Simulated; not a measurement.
# NiP, PBE +U: a self-consistent calculation at fixed positions

Program: an electronic-structure code (development build), plane waves with its own PAW datasets. The cell is a known structure type with other elements put in, at an estimated volume. It was generated, and needn't be a real material.

## Input

Lengths are in Å, energies in eV and positions fractional. Keys for the starting density, mixing and convergence are left out.

```yaml
crystal:
  lattice:
    - [0.0, 2.67935662, 2.67935662]
    - [2.67935662, 0.0, 2.67935662]
    - [2.67935662, 2.67935662, 0.0]
  atoms:
    - { symbol: Ni, position: [0.0, 0.0, 0.0], spin: 3.0 }
    - { symbol: P, position: [0.25, 0.25, 0.25] }
kpoints:
  mp_grid: { grid: [6, 6, 6], shift: [0.0, 0.0, 0.0] }
magnetization:
  spin_polarized: true
scf:
  occupations: { method: fermi_dirac }
hamiltonian:
  pseudopotentials: { kind: paw }
  xc: pbe
  hubbard:
    projectors: all-electron-ortho-atomic
    sites: [{ species: Ni, l: d, u_eff: 4.54 }]
basis:
  ecutwfc: 420
```

## Result

- Free energy: -6593.0899 eV per cell, -3296.5449 eV per atom (its zero depends on the PAW datasets)
- Energy extrapolated to zero smearing: -6593.0658 eV per cell
- Valence electrons: 23
- k-points at the start of the run: 112 (the crystal's symmetry wasn't imposed)
- Spin: collinear, with every site's spin moment under 0.01 μB

Electrons near each atom are the smooth valence density's integral over a sphere (radii in Å: Ni 1.38, P 1.39). The spheres may overlap, only waves up to 11 Å⁻¹ are summed, and the values aren't ionic charges.

| Atom | Electrons |
|---|---|
| Ni 1 | 17.77 |
| P 2 | 4.37 |

Eigenvalues of the Hubbard occupation matrices (spin up; spin down):

- Ni 1 3d: 0.85 0.85 0.85 0.95 0.95; 0.85 0.85 0.85 0.95 0.95

Long-wave Fourier components of the smooth valence density, as its integral over the cell times exp(-iG·r), in electrons:

| h k l | d, Å | Re | Im |
|---|---|---|---|
| 0 0 1 | 3.094 | 13.8 | -1.79 |
| 0 1 0 | 3.094 | 13.8 | -1.79 |
| 1 0 0 | 3.094 | 13.8 | -1.79 |
| 1 1 1 | 3.094 | 13.8 | 1.79 |
| 0 1 1 | 2.679 | 11.6 | 0.00 |
| 1 0 1 | 2.679 | 11.6 | 0.00 |
| 1 1 0 | 2.679 | 11.6 | 0.00 |
| 0 1 -1 | 1.895 | 10.2 | 0.00 |
| 1 0 -1 | 1.895 | 10.2 | 0.00 |
| 1 1 2 | 1.895 | 10.2 | 0.00 |
| 1 2 1 | 1.895 | 10.2 | 0.00 |
| 1 -1 0 | 1.895 | 10.2 | 0.00 |
| 2 1 1 | 1.895 | 10.2 | 0.00 |
| 0 1 2 | 1.616 | 8.54 | -0.13 |

This state isn't known to be the ground state.
